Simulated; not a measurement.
# Rh2Sn, RPBE: a self-consistent calculation at fixed positions

Program: an electronic-structure code (development build), plane waves with its own PAW datasets. The cell is a crystal's, with a point defect. It was generated, and needn't be a real material.

## Input

Lengths are in Å, energies in eV and positions fractional. Keys for the starting density, mixing and convergence are left out.

```yaml
crystal:
  lattice:
    - [0.099355, 3.230989, 3.137022]
    - [3.137096, -0.043442, 3.279819]
    - [3.006953, 3.243642, 0.086702]
  atoms:
    - { symbol: Rh, position: [0.251961, 0.241719, 0.271844] }
    - { symbol: Rh, position: [0.726605, 0.76356, 0.755114] }
    - { symbol: Sn, position: [0.494528, 0.447106, 0.480186] }
kpoints:
  mp_grid: { grid: [5, 5, 5], shift: [0.5, 0.0, 0.0] }
magnetization:
  spin_polarized: false
scf:
  occupations: { method: gaussian, width: 0.0271 }
  lower_state_search: "off"
hamiltonian:
  pseudopotentials: { kind: paw }
  xc: rpbe
basis:
  ecutwfc: 420
```

## Result

- Free energy: -18853.1238 eV per cell, -6284.3746 eV per atom (its zero depends on the PAW datasets)
- Energy extrapolated to zero smearing: -18853.1233 eV per cell
- Valence electrons: 48
- k-points at the start of the run: 63
- Spin: not polarised

Electrons near each atom are the smooth valence density's integral over a sphere (radii in Å: Rh 1.40, Sn 1.40). The spheres may overlap, only waves up to 11 Å⁻¹ are summed, and the values aren't ionic charges.

| Atom | Electrons |
|---|---|
| Rh 1 | 16.14 |
| Rh 2 | 16.11 |
| Sn 3 | 12.51 |

Long-wave Fourier components of the smooth valence density, as the integral over the cell of the density times exp(-iG·r), in electrons:

| h k l | d, Å | Re | Im |
|---|---|---|---|
| 0 1 0 | 3.755 | -7.34 | -3.16 |
| 1 1 1 | 3.689 | -6.74 | -4.52 |
| 0 0 1 | 3.544 | -10.4 | -1.05 |
| 1 0 0 | 3.528 | -11.1 | -0.44 |
| 1 0 1 | 3.259 | -14.1 | 1.80 |
| 1 1 0 | 3.158 | -14.3 | 1.96 |
| 0 1 1 | 3.016 | -14.0 | 5.85 |
| 0 1 -1 | 2.287 | 22.0 | 2.37 |
| 1 2 1 | 2.267 | 20.1 | 3.66 |
| 2 1 1 | 2.249 | 20.9 | 3.55 |
| 1 -1 0 | 2.223 | 21.1 | -0.47 |
| 1 1 2 | 2.204 | 20.0 | 1.60 |
| 1 0 -1 | 2.105 | 19.9 | 1.68 |
| 1 -1 1 | 1.974 | -7.59 | 0.84 |

This state isn't known to be the ground state.
